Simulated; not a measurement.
# B2Os3LuHo2Fe4, r2SCAN: a self-consistent calculation at fixed positions

Program: an electronic-structure code (development build), plane waves with its own PAW datasets. The cell is a stack of two films. It was generated, and needn't be a real material.

## Input

Lengths are in Å, energies in eV and positions fractional. Keys for the starting density, mixing and convergence are left out.

```yaml
crystal:
  lattice:
    - [5.549767, -0.004799, -0.099629]
    - [-2.770727, -4.655601, 0.054763]
    - [-0.14752, -0.008461, 8.11965]
  atoms:
    - { symbol: B, position: [0.177851, 0.794395, 0.305511] }
    - { symbol: B, position: [0.836189, 0.111339, 0.301248] }
    - { symbol: Os, position: [0.504246, 0.950929, 0.096318] }
    - { symbol: Os, position: [0.016761, 0.959614, 0.100597] }
    - { symbol: Os, position: [0.020475, 0.465057, 0.099245] }
    - { symbol: Lu, position: [0.507607, 0.455403, 0.305857] }
    - { symbol: Ho, position: [0.909604, 0.297772, 0.565569] }
    - { symbol: Ho, position: [0.241487, 0.962886, 0.696004] }
    - { symbol: Fe, position: [0.732604, 0.955547, 0.884118] }
    - { symbol: Fe, position: [0.73728, 0.454498, 0.886291] }
    - { symbol: Fe, position: [0.569542, 0.626627, 0.625272] }
    - { symbol: Fe, position: [0.236903, 0.462844, 0.888504] }
kpoints:
  mp_grid: { grid: [4, 4, 3], shift: [0.5, 0.0, 0.5] }
magnetization:
  spin_polarized: false
scf:
  occupations: { method: fermi_dirac }
  lower_state_search: standard
hamiltonian:
  pseudopotentials: { kind: paw }
  xc: r2scan
basis:
  ecutwfc: 500
```

## Result

- Free energy: -89840.2005 eV per cell, -7486.6834 eV per atom (its zero depends on the PAW datasets)
- Energy extrapolated to zero smearing: -89839.6023 eV per cell
- Valence electrons: 185
- k-points at the start of the run: 24
- Spin: not polarised

Electrons near each atom are the smooth valence density's integral over a sphere (radii in Å: B 1.15, Os 1.40, Lu 1.40, Ho 1.40, Fe 1.40). The spheres may overlap, only waves up to 11 Å⁻¹ are summed, and the values aren't ionic charges.

| Atom | Electrons |
|---|---|
| B 1 | 2.56 |
| B 2 | 2.73 |
| Os 3 | 15.09 |
| Os 4 | 14.99 |
| Os 5 | 15.31 |
| Lu 6 | 22.77 |
| Ho 7 | 19.01 |
| Ho 8 | 18.87 |
| Fe 9 | 16.28 |
| Fe 10 | 15.78 |
| Fe 11 | 15.49 |
| Fe 12 | 16.03 |

Long-wave Fourier components of the smooth valence density, as its integral over the cell times exp(-iG·r), in electrons:

| h k l | d, Å | Re | Im |
|---|---|---|---|
| 0 0 1 | 8.116 | 25.5 | 14.1 |
| 1 0 0 | 4.770 | -5.12 | 10.1 |
| 1 -1 0 | 4.762 | 4.43 | 10.9 |
| 0 1 0 | 4.658 | -17.5 | -6.61 |
| 1 0 -1 | 4.167 | 11.8 | -5.89 |
| 1 -1 -1 | 4.166 | -6.01 | 15.2 |
| 1 0 1 | 4.059 | 8.22 | 7.61 |
| 0 0 2 | 4.058 | -3.00 | -13.4 |
| 1 -1 1 | 4.051 | -14.8 | -0.35 |
| 0 1 1 | 4.044 | 6.29 | 16.3 |
| 0 1 -1 | 4.036 | 15.0 | 0.84 |
| 1 -1 -2 | 3.139 | -16.8 | 5.65 |
| 1 0 -2 | 3.138 | 34.4 | 34.7 |
| 0 1 2 | 3.063 | 8.22 | -33.8 |

This state isn't known to be the ground state.
